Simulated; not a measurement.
# SLa, PBE: a self-consistent calculation at fixed positions

Program: an electronic-structure code (development build), plane waves with its own PAW datasets. The cell matches entry 1538732 of the Crystallography Open Database, at 1.059 times its volume per atom.

## Input

Lengths are in Å, energies in eV and positions fractional. Keys for the starting density, mixing and convergence are left out.

```yaml
crystal:
  lattice:
    - [0.0, 2.949426, 2.949426]
    - [2.949426, 0.0, 2.949426]
    - [2.949426, 2.949426, 0.0]
  atoms:
    - { symbol: S, position: [0.5, 0.5, 0.5] }
    - { symbol: La, position: [0.0, 0.0, 0.0] }
kpoints:
  mp_grid: { grid: [5, 5, 5], shift: [0.0, 0.0, 0.0] }
magnetization:
  spin_polarized: false
scf:
  occupations: { method: fermi_dirac }
  lower_state_search: "off"
hamiltonian:
  pseudopotentials: { kind: paw }
  xc: pbe
basis:
  ecutwfc: 420
```

## Result

- Free energy: -7156.5337 eV per cell, -3578.2669 eV per atom (its zero depends on the PAW datasets)
- Energy extrapolated to zero smearing: -7156.5152 eV per cell
- Valence electrons: 17
- k-points at the start of the run: 10
- Spin: not polarised

Electrons near each atom are the smooth valence density's integral over a sphere (radii in Å: S 1.32, La 1.40). The spheres may overlap, only waves up to 11 Å⁻¹ are summed, and the values aren't ionic charges.

| Atom | Electrons |
|---|---|
| S 1 | 5.43 |
| La 2 | 8.23 |

Long-wave Fourier components of the smooth valence density, as its integral over the cell times exp(-iG·r), in electrons:

| h k l | d, Å | Re | Im |
|---|---|---|---|
| 0 0 1 | 3.406 | 1.64 | 0.00 |
| 0 1 0 | 3.406 | 1.64 | 0.00 |
| 1 0 0 | 3.406 | 1.64 | 0.00 |
| 1 1 1 | 3.406 | 1.64 | 0.00 |
| 0 1 1 | 2.949 | 6.47 | 0.00 |
| 1 0 1 | 2.949 | 6.47 | 0.00 |
| 1 1 0 | 2.949 | 6.47 | 0.00 |
| 0 1 -1 | 2.086 | 2.62 | 0.00 |
| 1 0 -1 | 2.086 | 2.62 | 0.00 |
| 1 1 2 | 2.086 | 2.62 | 0.00 |
| 1 2 1 | 2.086 | 2.62 | 0.00 |
| 1 -1 0 | 2.086 | 2.62 | 0.00 |
| 2 1 1 | 2.086 | 2.62 | 0.00 |
| 0 1 2 | 1.779 | 0.48 | 0.00 |

This state isn't known to be the ground state.
